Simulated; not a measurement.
# K6B2P4, a composed functional: a self-consistent calculation at fixed positions

Program: an electronic-structure code (development build), plane waves with its own PAW datasets. The cell matches entry 8103458 of the Crystallography Open Database, at 1.022 times its volume per atom.

## Input

Lengths are in Å, energies in eV and positions fractional. Keys for the starting density, mixing and convergence are left out.

```yaml
crystal:
  lattice:
    - [4.71554585, 4.47981893, 0.0]
    - [4.71554585, -4.47981893, 0.0]
    - [3.25159099, 0.0, -8.47731438]
  atoms:
    - { symbol: K, position: [0.15584, 0.25552, 0.51826] }
    - { symbol: K, position: [0.74448, 0.84416, 0.98174] }
    - { symbol: K, position: [0.84416, 0.74448, 0.48174] }
    - { symbol: K, position: [0.25552, 0.15584, 0.01826] }
    - { symbol: B, position: [0.71851, 0.28149, 0.75] }
    - { symbol: B, position: [0.28149, 0.71851, 0.25] }
    - { symbol: K, position: [0.34576, 0.65424, 0.75] }
    - { symbol: K, position: [0.65424, 0.34576, 0.25] }
    - { symbol: P, position: [0.59556, 0.15006, 0.64501] }
    - { symbol: P, position: [0.84994, 0.40444, 0.85499] }
    - { symbol: P, position: [0.40444, 0.84994, 0.35499] }
    - { symbol: P, position: [0.15006, 0.59556, 0.14501] }
kpoints:
  mp_grid: { grid: [3, 3, 2], shift: [0.0, 0.0, 0.0] }
magnetization:
  spin_polarized: false
scf:
  occupations: { method: fermi_dirac }
  lower_state_search: "off"
hamiltonian:
  pseudopotentials: { kind: paw }
  xc:
    exchange: { pbe: { weight: 1.0, kappa: 0.904, mu: 0.1258 } }
    correlation: pbe
basis:
  ecutwfc: 420
```

## Result

- Free energy: -12344.4539 eV per cell, -1028.7045 eV per atom (its zero depends on the PAW datasets)
- Energy extrapolated to zero smearing: -12344.4538 eV per cell
- Valence electrons: 80
- k-points at the start of the run: 8
- Spin: not polarised

Electrons near each atom are the smooth valence density's integral over a sphere (radii in Å: K 1.40, B 1.15, P 1.39). The spheres may overlap, only waves up to 11 Å⁻¹ are summed, and the values aren't ionic charges.

| Atom | Electrons |
|---|---|
| K 1 | 7.83 |
| K 2 | 7.83 |
| K 3 | 7.83 |
| K 4 | 7.83 |
| B 5 | 3.06 |
| B 6 | 3.06 |
| K 7 | 7.82 |
| K 8 | 7.82 |
| P 9 | 4.64 |
| P 10 | 4.64 |
| P 11 | 4.64 |
| P 12 | 4.64 |

Long-wave Fourier components of the smooth valence density, as the integral over the cell of the density times exp(-iG·r), in electrons:

| h k l | d, Å | Re | Im |
|---|---|---|---|
| 0 1 0 | 6.280 | -3.71 | 0.00 |
| 1 0 0 | 6.280 | -3.71 | 0.00 |
| 0 1 1 | 5.805 | 3.47 | 0.00 |
| 1 0 1 | 5.805 | -3.47 | 0.00 |
| 0 1 -1 | 4.524 | 1.13 | 0.00 |
| 1 0 -1 | 4.524 | -1.13 | 0.00 |
| 1 -1 0 | 4.480 | 0.18 | 0.00 |
| 1 1 0 | 4.403 | -5.47 | 0.00 |
| 0 0 2 | 4.239 | 5.05 | 0.00 |
| 0 1 2 | 4.022 | 7.90 | 0.00 |
| 1 0 2 | 4.022 | 7.90 | 0.00 |
| 1 -1 1 | 3.961 | -8.75 | 0.00 |
| 1 -1 -1 | 3.961 | 8.75 | 0.00 |
| 1 1 2 | 3.811 | -27.4 | 0.00 |

This state isn't known to be the ground state.
